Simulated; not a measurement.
# Br6Rb2, r2SCAN: a self-consistent calculation at fixed positions

Program: an electronic-structure code (development build), plane waves with its own PAW datasets. The cell is a known structure type with other elements put in, at an estimated volume. It was generated, and needn't be a real material.

## Input

Lengths are in Å, energies in eV and positions fractional. Keys for the starting density, mixing and convergence are left out.

```yaml
crystal:
  lattice:
    - [4.030841, 6.981619, 0.0]
    - [-4.030841, 6.981619, 0.0]
    - [0.0, 0.0, 4.492683]
  atoms:
    - { symbol: Br, position: [0.2971, 0.0858, 0.25] }
    - { symbol: Br, position: [0.9142, 0.3829, 0.75] }
    - { symbol: Br, position: [0.6171, 0.2971, 0.25] }
    - { symbol: Br, position: [0.7029, 0.9142, 0.75] }
    - { symbol: Br, position: [0.0858, 0.6171, 0.25] }
    - { symbol: Br, position: [0.3829, 0.7029, 0.75] }
    - { symbol: Rb, position: [0.6667, 0.6666, 0.25] }
    - { symbol: Rb, position: [0.3334, 0.3333, 0.75] }
kpoints:
  mp_grid: { grid: [3, 3, 4], shift: [0.0, 0.0, 0.0] }
magnetization:
  spin_polarized: false
scf:
  occupations: { method: fermi_dirac, width: 0.0614 }
  lower_state_search: "off"
hamiltonian:
  pseudopotentials: { kind: paw }
  xc: r2scan
basis:
  ecutwfc: 500
```

## Result

- Free energy: -23316.3940 eV per cell, -2914.5492 eV per atom (its zero depends on the PAW datasets)
- Energy extrapolated to zero smearing: -23316.2847 eV per cell
- Valence electrons: 60
- k-points at the start of the run: 15
- Spin: not polarised

Electrons near each atom are the smooth valence density's integral over a sphere (radii in Å: Br 1.40, Rb 1.40). The spheres may overlap, only waves up to 11 Å⁻¹ are summed, and the values aren't ionic charges.

| Atom | Electrons |
|---|---|
| Br 1 | 5.91 |
| Br 2 | 5.90 |
| Br 3 | 5.91 |
| Br 4 | 5.91 |
| Br 5 | 5.90 |
| Br 6 | 5.91 |
| Rb 7 | 7.57 |
| Rb 8 | 7.57 |

Long-wave Fourier components of the smooth valence density, as its integral over the cell times exp(-iG·r), in electrons:

| h k l | d, Å | Re | Im |
|---|---|---|---|
| 1 0 0 | 6.982 | -9.57 | 0.00 |
| 0 1 0 | 6.982 | -9.57 | 0.00 |
| 1 1 0 | 6.982 | -9.56 | 0.00 |
| 1 -1 0 | 4.031 | 1.40 | -0.01 |
| 2 1 0 | 4.031 | 1.40 | 0.00 |
| 1 2 0 | 4.031 | 1.40 | 0.00 |
| 0 1 1 | 3.778 | 2.86 | 0.00 |
| 0 1 -1 | 3.778 | -2.86 | 0.00 |
| 1 0 1 | 3.778 | 2.86 | 0.00 |
| 1 0 -1 | 3.778 | -2.86 | 0.00 |
| 1 1 1 | 3.778 | -2.86 | 0.00 |
| 1 1 -1 | 3.778 | 2.86 | 0.00 |
| 2 0 0 | 3.491 | -6.75 | 0.00 |
| 0 2 0 | 3.491 | -6.75 | 0.00 |

This state isn't known to be the ground state.
